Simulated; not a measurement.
# Pb4As2O6Cl4, a composed functional: a self-consistent calculation at fixed positions

Program: an electronic-structure code (development build), plane waves with its own PAW datasets. The cell is strained, with displaced atoms. It was generated, and needn't be a real material.

## Input

Lengths are in Å, energies in eV and positions fractional. Keys for the starting density, mixing and convergence are left out.

```yaml
crystal:
  lattice:
    - [6.516028, 0.048734, 0.025578]
    - [0.042005, 5.58796, -0.0113]
    - [-0.076682, -0.019857, 9.379148]
  atoms:
    - { symbol: Pb, position: [0.31164, 0.248081, 0.442184] }
    - { symbol: Pb, position: [0.727464, 0.743335, 0.556884] }
    - { symbol: Pb, position: [0.521868, 0.223989, 0.834701] }
    - { symbol: Pb, position: [0.469196, 0.74743, 0.150946] }
    - { symbol: As, position: [0.788922, 0.258448, 0.317348] }
    - { symbol: As, position: [0.215022, 0.738823, 0.683691] }
    - { symbol: O, position: [0.725255, 0.264705, 0.119576] }
    - { symbol: O, position: [0.265981, 0.734565, 0.898691] }
    - { symbol: O, position: [0.610144, 0.007668, 0.346028] }
    - { symbol: O, position: [0.410006, 0.500601, 0.668501] }
    - { symbol: O, position: [0.404121, 0.00135, 0.636207] }
    - { symbol: O, position: [0.601162, 0.474936, 0.363754] }
    - { symbol: Cl, position: [0.214622, 0.233426, 0.100205] }
    - { symbol: Cl, position: [0.769976, 0.745256, 0.910958] }
    - { symbol: Cl, position: [0.861418, 0.233883, 0.659971] }
    - { symbol: Cl, position: [0.131368, 0.767068, 0.319861] }
kpoints:
  mp_grid: { grid: [3, 3, 2], shift: [0.0, 0.5, 0.5] }
magnetization:
  spin_polarized: false
scf:
  occupations: { method: fermi_dirac, width: 0.0914 }
  lower_state_search: "off"
hamiltonian:
  pseudopotentials: { kind: paw }
  xc: { exchange: r2scan, correlation: pbesol }
basis:
  ecutwfc: 500
```

## Result

- Free energy: -65248.3446 eV per cell, -4078.0215 eV per atom (its zero depends on the PAW datasets)
- Energy extrapolated to zero smearing: -65248.2040 eV per cell
- Valence electrons: 150
- k-points at the start of the run: 9
- Spin: not polarised

Electrons near each atom are the smooth valence density's integral over a sphere (radii in Å: Pb 1.40, As 1.40, O 0.95, Cl 1.28). The spheres may overlap, only waves up to 11 Å⁻¹ are summed, and the values aren't ionic charges.

| Atom | Electrons |
|---|---|
| Pb 1 | 11.79 |
| Pb 2 | 11.73 |
| Pb 3 | 11.76 |
| Pb 4 | 11.69 |
| As 5 | 14.81 |
| As 6 | 14.22 |
| O 7 | 5.48 |
| O 8 | 5.43 |
| O 9 | 5.69 |
| O 10 | 5.71 |
| O 11 | 5.66 |
| O 12 | 5.77 |
| Cl 13 | 6.12 |
| Cl 14 | 6.13 |
| Cl 15 | 6.24 |
| Cl 16 | 6.23 |

Long-wave Fourier components of the smooth valence density, as its integral over the cell times exp(-iG·r), in electrons:

| h k l | d, Å | Re | Im |
|---|---|---|---|
| 0 0 1 | 9.379 | -21.7 | -0.46 |
| 1 0 0 | 6.516 | -32.8 | 1.01 |
| 0 1 0 | 5.588 | 0.37 | -1.08 |
| 1 0 -1 | 5.362 | -17.0 | -1.35 |
| 1 0 1 | 5.341 | 14.6 | -3.63 |
| 0 1 -1 | 4.809 | 17.1 | 3.20 |
| 0 1 1 | 4.792 | -16.7 | 2.59 |
| 0 0 2 | 4.690 | -14.9 | -1.26 |
| 1 1 0 | 4.273 | 15.3 | 2.27 |
| 1 -1 0 | 4.210 | -16.5 | -3.39 |
| 1 1 -1 | 3.897 | 19.8 | -0.32 |
| 1 1 1 | 3.880 | -9.66 | -4.35 |
| 1 -1 1 | 3.842 | 3.65 | 4.14 |
| 1 -1 -1 | 3.841 | -15.6 | 3.22 |

This state isn't known to be the ground state.
